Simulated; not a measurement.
# Br4Zn8N4, r2SCAN: a self-consistent calculation at fixed positions

Program: an electronic-structure code (development build), plane waves with its own PAW datasets. The cell is a known structure type with other elements put in, at an estimated volume, with no exact symmetry. It was generated, and needn't be a real material.

## Input

Lengths are in Å, energies in eV and positions fractional. Keys for the starting density, mixing and convergence are left out.

```yaml
crystal:
  lattice:
    - [6.24717893, -0.03418838, -0.06257794]
    - [-0.04203528, 7.5535718, -0.16298792]
    - [-0.06129064, -0.12983658, 6.0865634]
  atoms:
    - { symbol: Br, position: [0.450764, 0.391047, 0.387141] }
    - { symbol: Br, position: [0.580322, 0.628794, 0.861097] }
    - { symbol: Br, position: [0.082671, 0.876719, 0.891398] }
    - { symbol: Br, position: [0.91707, 0.091145, 0.370082] }
    - { symbol: Zn, position: [0.624163, 0.691698, 0.353286] }
    - { symbol: Zn, position: [0.354166, 0.33665, 0.832452] }
    - { symbol: Zn, position: [0.865776, 0.166978, 0.856721] }
    - { symbol: Zn, position: [0.143874, 0.815804, 0.358069] }
    - { symbol: Zn, position: [0.504488, 0.945203, 0.652065] }
    - { symbol: Zn, position: [0.517995, 0.020886, 0.176937] }
    - { symbol: Zn, position: [0.011831, 0.446123, 0.167279] }
    - { symbol: Zn, position: [0.968521, 0.548131, 0.689445] }
    - { symbol: "N", position: [0.434223, 0.873211, 0.372472] }
    - { symbol: "N", position: [0.558689, 0.135732, 0.890087] }
    - { symbol: "N", position: [0.044256, 0.379068, 0.883002] }
    - { symbol: "N", position: [0.930465, 0.629641, 0.381129] }
kpoints:
  mp_grid: { grid: [3, 3, 3], shift: [0.5, 0.5, 0.5] }
magnetization:
  spin_polarized: false
scf:
  occupations: { method: fermi_dirac, width: 0.0439 }
  lower_state_search: "off"
hamiltonian:
  pseudopotentials: { kind: paw }
  xc: r2scan
basis:
  ecutwfc: 500
```

## Result

- Free energy: -39322.8619 eV per cell, -2457.6789 eV per atom (its zero depends on the PAW datasets)
- Energy extrapolated to zero smearing: -39322.8619 eV per cell
- Valence electrons: 144
- k-points at the start of the run: 14
- Spin: not polarised

Electrons near each atom are the smooth valence density's integral over a sphere (radii in Å: Br 1.40, Zn 1.40, N 1.02). The spheres may overlap, only waves up to 11 Å⁻¹ are summed, and the values aren't ionic charges.

| Atom | Electrons |
|---|---|
| Br 1 | 6.14 |
| Br 2 | 6.15 |
| Br 3 | 6.13 |
| Br 4 | 6.14 |
| Zn 5 | 11.76 |
| Zn 6 | 11.33 |
| Zn 7 | 11.54 |
| Zn 8 | 11.73 |
| Zn 9 | 11.68 |
| Zn 10 | 11.80 |
| Zn 11 | 11.74 |
| Zn 12 | 11.64 |
| N 13 | 5.25 |
| N 14 | 4.83 |
| N 15 | 5.05 |
| N 16 | 4.89 |

Long-wave Fourier components of the smooth valence density, as its integral over the cell times exp(-iG·r), in electrons:

| h k l | d, Å | Re | Im |
|---|---|---|---|
| 0 1 0 | 7.548 | 0.93 | 4.83 |
| 1 0 0 | 6.246 | -0.97 | 3.01 |
| 0 0 1 | 6.081 | -1.09 | 0.29 |
| 1 -1 0 | 4.840 | -25.1 | 4.87 |
| 0 1 -1 | 4.838 | -20.6 | -22.7 |
| 1 1 0 | 4.785 | -24.7 | -1.66 |
| 0 1 1 | 4.639 | 17.7 | -30.8 |
| 1 0 -1 | 4.402 | 5.95 | -1.77 |
| 1 0 1 | 4.313 | 4.23 | 1.67 |
| 1 1 -1 | 3.841 | 8.07 | 7.47 |
| 1 -1 1 | 3.809 | -5.91 | 11.9 |
| 0 2 0 | 3.774 | 10.6 | 5.22 |
| 1 -1 -1 | 3.765 | 2.94 | 5.47 |
| 1 1 1 | 3.684 | -8.17 | 6.32 |

This state isn't known to be the ground state.
